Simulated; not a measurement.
# AuSb, a composed functional: a self-consistent calculation at fixed positions

Program: an electronic-structure code (development build), plane waves with its own PAW datasets. The cell is a known structure type with other elements put in, then strained and with its atoms displaced. It was generated, and needn't be a real material.

## Input

Lengths are in Å, energies in eV and positions fractional. Keys for the starting density, mixing and convergence are left out.

```yaml
crystal:
  lattice:
    - [3.698872, 0.1643, 0.01262]
    - [0.1643, 3.665451, 0.092183]
    - [0.01262, 0.092183, 3.567566]
  atoms:
    - { symbol: Au, position: [0.998473, 0.037159, 0.054736] }
    - { symbol: Sb, position: [0.506914, 0.478733, 0.465375] }
kpoints:
  mp_grid: { grid: [5, 5, 5], shift: [0.5, 0.5, 0.0] }
magnetization:
  spin_polarized: false
scf:
  occupations: { method: fermi_dirac, width: 0.0126 }
  lower_state_search: "off"
hamiltonian:
  pseudopotentials: { kind: paw }
  xc: { exchange: { b88: 0.88, pbe: 0.12 }, correlation: lda }
basis:
  ecutwfc: 420
```

## Result

- Free energy: -19838.7893 eV per cell, -9919.3946 eV per atom (its zero depends on the PAW datasets)
- Energy extrapolated to zero smearing: -19838.7891 eV per cell
- Valence electrons: 34
- k-points at the start of the run: 63
- Spin: not polarised

Electrons near each atom are the smooth valence density's integral over a sphere (radii in Å: Au 1.40, Sb 1.40). The spheres may overlap, only waves up to 11 Å⁻¹ are summed, and the values aren't ionic charges.

| Atom | Electrons |
|---|---|
| Au 1 | 17.81 |
| Sb 2 | 12.97 |

Long-wave Fourier components of the smooth valence density, as its integral over the cell times exp(-iG·r), in electrons:

| h k l | d, Å | Re | Im |
|---|---|---|---|
| 1 0 0 | 3.688 | 3.44 | 0.58 |
| 0 1 0 | 3.651 | 3.12 | -4.52 |
| 0 0 1 | 3.564 | 2.82 | -6.69 |
| 1 1 0 | 2.718 | 18.5 | -1.65 |
| 0 1 1 | 2.617 | 15.9 | -2.95 |
| 1 0 1 | 2.567 | 17.1 | -1.97 |
| 1 0 -1 | 2.558 | 16.8 | 1.53 |
| 0 1 -1 | 2.488 | 17.0 | 0.45 |
| 1 -1 0 | 2.486 | 16.7 | 1.04 |
| 1 1 1 | 2.204 | 0.64 | -6.41 |
| 1 1 -1 | 2.120 | 1.45 | 1.74 |
| 1 -1 -1 | 2.071 | 0.55 | 6.47 |
| 1 -1 1 | 2.009 | 1.16 | -0.94 |
| 2 0 0 | 1.844 | 11.4 | -0.33 |

This state isn't known to be the ground state.
